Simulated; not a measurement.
# Zn2AuCu, PBE: a self-consistent calculation at fixed positions

Program: an electronic-structure code (development build), plane waves with its own PAW datasets. The cell is strained, with displaced atoms. It was generated, and needn't be a real material.

## Input

Lengths are in Å, energies in eV and positions fractional. Keys for the starting density, mixing and convergence are left out.

```yaml
crystal:
  lattice:
    - [-0.029528, 3.125823, 3.149807]
    - [3.124637, 0.025699, 3.09458]
    - [3.099102, 3.045061, 0.051234]
  atoms:
    - { symbol: Zn, position: [0.234917, 0.26408, 0.253012] }
    - { symbol: Zn, position: [0.758678, 0.745321, 0.75444] }
    - { symbol: Au, position: [0.003068, 0.023276, 0.991066] }
    - { symbol: Cu, position: [0.483537, 0.507834, 0.506846] }
kpoints:
  mp_grid: { grid: [5, 5, 5], shift: [0.0, 0.5, 0.0] }
magnetization:
  spin_polarized: false
scf:
  occupations: { method: fermi_dirac }
  lower_state_search: "off"
hamiltonian:
  pseudopotentials: { kind: paw }
  xc: pbe
basis:
  ecutwfc: 420
```

## Result

- Free energy: -26413.1034 eV per cell, -6603.2759 eV per atom (its zero depends on the PAW datasets)
- Energy extrapolated to zero smearing: -26413.0849 eV per cell
- Valence electrons: 62
- k-points at the start of the run: 63
- Spin: not polarised

Electrons near each atom are the smooth valence density's integral over a sphere (radii in Å: Zn 1.40, Au 1.40, Cu 1.40). The spheres may overlap, only waves up to 11 Å⁻¹ are summed, and the values aren't ionic charges.

| Atom | Electrons |
|---|---|
| Zn 1 | 11.35 |
| Zn 2 | 11.35 |
| Au 3 | 17.95 |
| Cu 4 | 18.42 |

Long-wave Fourier components of the smooth valence density, as its integral over the cell times exp(-iG·r), in electrons:

| h k l | d, Å | Re | Im |
|---|---|---|---|
| 1 0 0 | 3.642 | -0.71 | -1.86 |
| 1 1 1 | 3.596 | -2.67 | -1.63 |
| 0 1 0 | 3.555 | -3.46 | -1.15 |
| 0 0 1 | 3.516 | -2.22 | 1.41 |
| 0 1 1 | 3.126 | 9.66 | -1.55 |
| 1 1 0 | 3.095 | 9.47 | -1.03 |
| 1 0 1 | 3.071 | 9.61 | 1.39 |
| 2 1 1 | 2.219 | 34.1 | 0.17 |
| 1 -1 0 | 2.210 | 33.8 | 3.58 |
| 1 0 -1 | 2.200 | 33.8 | 1.76 |
| 1 2 1 | 2.199 | 33.7 | -3.37 |
| 1 1 2 | 2.172 | 33.6 | -1.57 |
| 0 1 -1 | 2.143 | 33.0 | -1.73 |
| 1 -1 -1 | 1.896 | -5.90 | -1.78 |

This state isn't known to be the ground state.
